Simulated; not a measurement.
# Cl2Br2, r2SCAN: a self-consistent calculation at fixed positions

Program: an electronic-structure code (development build), plane waves with its own PAW datasets. The cell is a known structure type with other elements put in, then strained and with its atoms displaced. It was generated, and needn't be a real material.

## Input

Lengths are in Å, energies in eV and positions fractional. Keys for the starting density, mixing and convergence are left out.

```yaml
crystal:
  lattice:
    - [4.518759, 0.001198, 0.030391]
    - [2.257771, -5.768923, 0.031589]
    - [-0.031415, 0.012616, -4.627571]
  atoms:
    - { symbol: Cl, position: [0.380403, 0.239804, 0.740141] }
    - { symbol: Cl, position: [0.67346, 0.756855, 0.245973] }
    - { symbol: Br, position: [0.124394, 0.712773, 0.758086] }
    - { symbol: Br, position: [0.845711, 0.29594, 0.26031] }
kpoints:
  mp_grid: { grid: [4, 3, 4], shift: [0.5, 0.5, 0.0] }
magnetization:
  spin_polarized: false
scf:
  occupations: { method: fermi_dirac, width: 0.0668 }
  lower_state_search: "off"
hamiltonian:
  pseudopotentials: { kind: paw }
  xc: r2scan
basis:
  ecutwfc: 500
```

## Result

- Free energy: -7750.0132 eV per cell, -1937.5033 eV per atom (its zero depends on the PAW datasets)
- Energy extrapolated to zero smearing: -7749.9585 eV per cell
- Valence electrons: 28
- k-points at the start of the run: 24
- Spin: not polarised

Electrons near each atom are the smooth valence density's integral over a sphere (radii in Å: Cl 1.28, Br 1.40). The spheres may overlap, only waves up to 11 Å⁻¹ are summed, and the values aren't ionic charges.

| Atom | Electrons |
|---|---|
| Cl 1 | 5.91 |
| Cl 2 | 5.91 |
| Br 3 | 5.74 |
| Br 4 | 5.73 |

Long-wave Fourier components of the smooth valence density, as its integral over the cell times exp(-iG·r), in electrons:

| h k l | d, Å | Re | Im |
|---|---|---|---|
| 0 1 0 | 5.769 | -2.21 | 0.06 |
| 0 0 1 | 4.627 | -0.25 | 0.03 |
| 1 0 0 | 4.208 | -0.27 | 1.45 |
| 1 1 0 | 4.207 | -2.91 | 1.57 |
| 0 1 -1 | 3.619 | -1.37 | 0.48 |
| 0 1 1 | 3.600 | 1.40 | 1.05 |
| 1 1 -1 | 3.135 | 8.80 | -0.24 |
| 1 0 -1 | 3.130 | -9.93 | 0.48 |
| 1 0 1 | 3.097 | 10.0 | -0.55 |
| 1 1 1 | 3.090 | -8.53 | 0.39 |
| 1 -1 0 | 2.930 | 0.16 | -1.53 |
| 1 2 0 | 2.928 | -1.62 | -0.73 |
| 0 2 0 | 2.885 | -11.2 | 0.13 |
| 1 2 -1 | 2.489 | 5.33 | -0.72 |

This state isn't known to be the ground state.
